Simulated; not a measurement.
# Ca2Ni6O8, r2SCAN: a self-consistent calculation at fixed positions

Program: an electronic-structure code (development build), plane waves with its own PAW datasets. The cell is a known structure type with other elements put in, at an estimated volume. It was generated, and needn't be a real material.

## Input

Lengths are in Å, energies in eV and positions fractional. Keys for the starting density, mixing and convergence are left out.

```yaml
crystal:
  lattice:
    - [5.5050659, 0.0, 0.0]
    - [0.0, 5.5050659, 0.0]
    - [0.0, 0.0, 5.5050659]
  atoms:
    - { symbol: Ca, position: [0.0, 0.0, 0.0] }
    - { symbol: Ca, position: [0.5, 0.5, 0.5] }
    - { symbol: Ni, position: [0.25, 0.0, 0.5] }
    - { symbol: Ni, position: [0.5, 0.75, 0.0] }
    - { symbol: Ni, position: [0.75, 0.0, 0.5] }
    - { symbol: Ni, position: [0.5, 0.25, 0.0] }
    - { symbol: Ni, position: [0.0, 0.5, 0.75] }
    - { symbol: Ni, position: [0.0, 0.5, 0.25] }
    - { symbol: O, position: [0.25, 0.25, 0.25] }
    - { symbol: O, position: [0.25, 0.75, 0.75] }
    - { symbol: O, position: [0.75, 0.75, 0.25] }
    - { symbol: O, position: [0.75, 0.25, 0.75] }
    - { symbol: O, position: [0.75, 0.75, 0.75] }
    - { symbol: O, position: [0.75, 0.25, 0.25] }
    - { symbol: O, position: [0.25, 0.25, 0.75] }
    - { symbol: O, position: [0.25, 0.75, 0.25] }
kpoints:
  mp_grid: { grid: [3, 3, 3], shift: [0.5, 0.5, 0.5] }
magnetization:
  spin_polarized: false
scf:
  occupations: { method: fermi_dirac }
  lower_state_search: "off"
hamiltonian:
  pseudopotentials: { kind: paw }
  xc: r2scan
basis:
  ecutwfc: 500
```

## Result

- Free energy: -43268.6097 eV per cell, -2704.2881 eV per atom (its zero depends on the PAW datasets)
- Energy extrapolated to zero smearing: -43268.5222 eV per cell
- Valence electrons: 176
- k-points at the start of the run: 4
- Spin: not polarised

Electrons near each atom are the smooth valence density's integral over a sphere (radii in Å: Ca 1.40, Ni 1.38, O 0.95). The spheres may overlap, only waves up to 11 Å⁻¹ are summed, and the values aren't ionic charges.

| Atom | Electrons |
|---|---|
| Ca 1 | 8.72 |
| Ca 2 | 8.72 |
| Ni 3 | 18.00 |
| Ni 4 | 18.00 |
| Ni 5 | 18.00 |
| Ni 6 | 18.00 |
| Ni 7 | 18.00 |
| Ni 8 | 18.00 |
| O 9 | 5.71 |
| O 10 | 5.71 |
| O 11 | 5.71 |
| O 12 | 5.71 |
| O 13 | 5.71 |
| O 14 | 5.71 |
| O 15 | 5.71 |
| O 16 | 5.71 |

Long-wave Fourier components of the smooth valence density, as its integral over the cell times exp(-iG·r), in electrons:

| h k l | d, Å | Re | Im |
|---|---|---|---|
| 0 1 1 | 3.893 | -16.2 | 0.00 |
| 0 1 -1 | 3.893 | -16.2 | 0.00 |
| 1 0 1 | 3.893 | -16.2 | 0.00 |
| 1 0 -1 | 3.893 | -16.2 | 0.00 |
| 1 1 0 | 3.893 | -16.2 | 0.00 |
| 1 -1 0 | 3.893 | -16.2 | 0.00 |
| 0 0 2 | 2.752 | 3.02 | 0.00 |
| 0 2 0 | 2.752 | 3.02 | 0.00 |
| 2 0 0 | 2.752 | 3.02 | 0.00 |
| 0 1 2 | 2.462 | 48.6 | 0.00 |
| 0 1 -2 | 2.462 | 48.6 | 0.00 |
| 0 2 1 | 2.462 | -48.6 | 0.00 |
| 0 2 -1 | 2.462 | -48.6 | 0.00 |
| 1 0 2 | 2.462 | -48.6 | 0.00 |

This state isn't known to be the ground state.
